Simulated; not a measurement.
# O8Hg2P2, r2SCAN +U: a self-consistent calculation at fixed positions

Program: an electronic-structure code (development build), plane waves with its own PAW datasets. The cell is a known structure type with other elements put in, at an estimated volume. It was generated, and needn't be a real material.

## Input

Lengths are in Å, energies in eV and positions fractional. Keys for the starting density, mixing and convergence are left out.

```yaml
crystal:
  lattice:
    - [4.682013, 0.0, 0.0]
    - [0.0, 4.717238, 0.0]
    - [0.0, 0.0, 6.439358]
  atoms:
    - { symbol: O, position: [0.7, 0.062, 0.0] }
    - { symbol: O, position: [0.3, 0.562, 0.5] }
    - { symbol: O, position: [0.363, 0.682, 0.0] }
    - { symbol: O, position: [0.637, 0.182, 0.5] }
    - { symbol: O, position: [0.812, 0.655, 0.19] }
    - { symbol: O, position: [0.812, 0.655, 0.81] }
    - { symbol: O, position: [0.188, 0.155, 0.69] }
    - { symbol: O, position: [0.188, 0.155, 0.31] }
    - { symbol: Hg, position: [0.172, 0.25, 0.0] }
    - { symbol: Hg, position: [0.828, 0.75, 0.5] }
    - { symbol: P, position: [0.674, 0.75, 0.0] }
    - { symbol: P, position: [0.326, 0.25, 0.5] }
kpoints:
  mp_grid: { grid: [4, 4, 3], shift: [0.5, 0.5, 0.0] }
magnetization:
  spin_polarized: false
scf:
  occupations: { method: fermi_dirac, width: 0.0138 }
  lower_state_search: "off"
hamiltonian:
  pseudopotentials: { kind: paw }
  xc: r2scan
  hubbard:
    projectors: all-electron-ortho-atomic
    sites: [{ species: Hg, l: d, u_eff: 2.97 }]
basis:
  ecutwfc: 500
```

## Result

- Free energy: -33715.8876 eV per cell, -2809.6573 eV per atom (its zero depends on the PAW datasets)
- Energy extrapolated to zero smearing: -33715.8864 eV per cell
- Valence electrons: 98
- k-points at the start of the run: 8
- Spin: not polarised

Electrons near each atom are the smooth valence density's integral over a sphere (radii in Å: O 0.95, Hg 1.40, P 1.39). The spheres may overlap, only waves up to 11 Å⁻¹ are summed, and the values aren't ionic charges.

| Atom | Electrons |
|---|---|
| O 1 | 5.91 |
| O 2 | 5.91 |
| O 3 | 5.90 |
| O 4 | 5.90 |
| O 5 | 6.00 |
| O 6 | 6.00 |
| O 7 | 6.00 |
| O 8 | 6.00 |
| Hg 9 | 18.58 |
| Hg 10 | 18.58 |
| P 11 | 11.33 |
| P 12 | 11.33 |

Eigenvalues of the Hubbard occupation matrices (for one spin):

- Hg 9 5d: 0.93 0.99 0.99 1.00 1.00
- Hg 10 5d: 0.93 0.99 0.99 1.00 1.00

Long-wave Fourier components of the smooth valence density, as its integral over the cell times exp(-iG·r), in electrons:

| h k l | d, Å | Re | Im |
|---|---|---|---|
| 1 0 0 | 4.682 | 10.2 | 0.00 |
| 0 1 1 | 3.805 | 1.01 | -12.9 |
| 0 1 -1 | 3.805 | 1.01 | -12.9 |
| 1 0 1 | 3.787 | 0.00 | -12.7 |
| 1 0 -1 | 3.787 | 0.00 | -12.7 |
| 1 1 0 | 3.323 | -31.4 | 1.51 |
| 1 -1 0 | 3.323 | 31.4 | 1.51 |
| 0 0 2 | 3.220 | 34.7 | 0.00 |
| 1 1 1 | 2.953 | -1.58 | -15.1 |
| 1 1 -1 | 2.953 | -1.58 | -15.1 |
| 1 -1 1 | 2.953 | -1.58 | 15.1 |
| 1 -1 -1 | 2.953 | -1.58 | 15.1 |
| 1 0 2 | 2.653 | -3.00 | 0.00 |
| 1 0 -2 | 2.653 | -3.00 | 0.00 |

This state isn't known to be the ground state.
